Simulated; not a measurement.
# S8Sn4Ba4, r2SCAN: a self-consistent calculation at fixed positions

Program: an electronic-structure code (development build), plane waves with its own PAW datasets. The cell matches entry 2106986 of the Crystallography Open Database, at 1.029 times its volume per atom.

## Input

Lengths are in Å, energies in eV and positions fractional. Keys for the starting density, mixing and convergence are left out.

```yaml
crystal:
  lattice:
    - [6.14317474, 0.0, 0.0]
    - [0.0, 12.25606168, 0.0]
    - [-0.77354047, 0.0, 6.24771815]
  atoms:
    - { symbol: S, position: [0.1249, 0.1239, 0.2668] }
    - { symbol: S, position: [0.8751, 0.6239, 0.2332] }
    - { symbol: S, position: [0.8751, 0.8761, 0.7332] }
    - { symbol: S, position: [0.1249, 0.3761, 0.7668] }
    - { symbol: S, position: [0.5699, 0.3381, 0.3916] }
    - { symbol: S, position: [0.4301, 0.8381, 0.1084] }
    - { symbol: S, position: [0.4301, 0.6619, 0.6084] }
    - { symbol: S, position: [0.5699, 0.1619, 0.8916] }
    - { symbol: Sn, position: [0.5412, 0.1307, 0.3018] }
    - { symbol: Sn, position: [0.4588, 0.6307, 0.1982] }
    - { symbol: Sn, position: [0.4588, 0.8693, 0.6982] }
    - { symbol: Sn, position: [0.5412, 0.3693, 0.8018] }
    - { symbol: Ba, position: [0.0567, 0.3796, 0.2589] }
    - { symbol: Ba, position: [0.9433, 0.8796, 0.2411] }
    - { symbol: Ba, position: [0.9433, 0.6204, 0.7411] }
    - { symbol: Ba, position: [0.0567, 0.1204, 0.7589] }
kpoints:
  mp_grid: { grid: [3, 2, 3], shift: [0.0, 0.5, 0.0] }
magnetization:
  spin_polarized: false
scf:
  occupations: { method: gaussian, width: 0.0113 }
  lower_state_search: "off"
hamiltonian:
  pseudopotentials: { kind: paw }
  xc: r2scan
basis:
  ecutwfc: 500
```

## Result

- Free energy: -55283.0473 eV per cell, -3455.1905 eV per atom (its zero depends on the PAW datasets)
- Energy extrapolated to zero smearing: -55283.0473 eV per cell
- Valence electrons: 144
- k-points at the start of the run: 5
- Spin: not polarised

Electrons near each atom are the smooth valence density's integral over a sphere (radii in Å: S 1.32, Sn 1.40, Ba 1.40). The spheres may overlap, only waves up to 11 Å⁻¹ are summed, and the values aren't ionic charges.

| Atom | Electrons |
|---|---|
| S 1 | 5.37 |
| S 2 | 5.37 |
| S 3 | 5.37 |
| S 4 | 5.37 |
| S 5 | 5.32 |
| S 6 | 5.32 |
| S 7 | 5.32 |
| S 8 | 5.32 |
| Sn 9 | 12.12 |
| Sn 10 | 12.12 |
| Sn 11 | 12.12 |
| Sn 12 | 12.12 |
| Ba 13 | 7.34 |
| Ba 14 | 7.34 |
| Ba 15 | 7.34 |
| Ba 16 | 7.34 |

Long-wave Fourier components of the smooth valence density, as its integral over the cell times exp(-iG·r), in electrons:

| h k l | d, Å | Re | Im |
|---|---|---|---|
| 0 2 0 | 6.128 | -10.3 | 0.00 |
| 1 0 0 | 6.097 | -22.4 | 0.00 |
| 0 1 1 | 5.566 | -2.63 | 0.00 |
| 0 1 -1 | 5.566 | -2.63 | 0.00 |
| 1 1 0 | 5.459 | -0.57 | 0.00 |
| 1 -1 0 | 5.459 | 0.57 | 0.00 |
| 0 2 1 | 4.375 | -24.1 | 0.00 |
| 0 2 -1 | 4.375 | 24.1 | 0.00 |
| 1 1 -1 | 4.355 | 0.81 | 0.00 |
| 1 -1 -1 | 4.355 | 0.81 | 0.00 |
| 1 2 0 | 4.322 | 10.8 | 0.00 |
| 1 -2 0 | 4.322 | 10.8 | 0.00 |
| 1 1 1 | 3.903 | 4.58 | 0.00 |
| 1 -1 1 | 3.903 | 4.58 | 0.00 |

This state isn't known to be the ground state.
